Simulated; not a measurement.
# Si2YPt2, HSE06: a self-consistent calculation at fixed positions

Program: an electronic-structure code (development build), plane waves with its own PAW datasets. The cell is a known structure type with other elements put in, at an estimated volume. It was generated, and needn't be a real material.

## Input

Lengths are in Å, energies in eV and positions fractional. Keys for the starting density, mixing and convergence are left out.

```yaml
crystal:
  lattice:
    - [0.0, 4.139352, 0.0]
    - [4.139352, 0.0, 0.0]
    - [2.069676, 2.069676, -4.77118]
  atoms:
    - { symbol: Si, position: [0.375, 0.375, 0.25] }
    - { symbol: Si, position: [0.625, 0.625, 0.75] }
    - { symbol: "Y", position: [0.0, 0.0, 0.0] }
    - { symbol: Pt, position: [0.75, 0.25, 0.5] }
    - { symbol: Pt, position: [0.25, 0.75, 0.5] }
kpoints:
  mp_grid: { grid: [3, 3, 3], shift: [0, 0, 0] }
magnetization:
  spin_polarized: false
scf:
  occupations: { method: fermi_dirac }
hamiltonian:
  pseudopotentials: { kind: paw }
  xc: hse06
basis:
  ecutwfc: 420
```

## Result

The hybrid ran on the mesh above. Its free energy and density were then corrected to a 5×5×4 mesh, by adding the change that a PBE run showed between the two meshes.

- Free energy: -30179.5557 eV per cell, -6035.9111 eV per atom (its zero depends on the PAW datasets)
- Valence electrons: 55
- k-points at the start of the run: 6
- Spin: not polarised

Electrons near each atom are the smooth valence density's integral over a sphere (radii in Å: Si 1.40, Y 1.40, Pt 1.40). The spheres may overlap, only waves up to 11 Å⁻¹ are summed, and the values aren't ionic charges.

| Atom | Electrons |
|---|---|
| Si 1 | 4.03 |
| Si 2 | 4.03 |
| Y 3 | 8.84 |
| Pt 4 | 17.44 |
| Pt 5 | 17.44 |

Long-wave Fourier components of the smooth valence density, as its integral over the cell times exp(-iG·r), in electrons:

| h k l | d, Å | Re | Im |
|---|---|---|---|
| 0 0 1 | 4.771 | -21.3 | 0.00 |
| 0 1 0 | 3.797 | 4.03 | 0.00 |
| 0 1 1 | 3.797 | 4.03 | 0.00 |
| 1 0 0 | 3.797 | 4.03 | 0.00 |
| 1 0 1 | 3.797 | 4.03 | 0.00 |
| 1 1 1 | 2.927 | -14.3 | 0.00 |
| 1 -1 0 | 2.927 | -14.3 | 0.00 |
| 0 1 2 | 2.522 | 4.89 | 0.00 |
| 0 1 -1 | 2.522 | 4.90 | 0.00 |
| 1 0 2 | 2.522 | 4.89 | 0.00 |
| 1 0 -1 | 2.522 | 4.90 | 0.00 |
| 1 1 0 | 2.495 | 21.9 | 0.00 |
| 1 1 2 | 2.495 | 21.9 | 0.00 |
| 1 -1 1 | 2.495 | 21.9 | 0.00 |

This state isn't known to be the ground state.
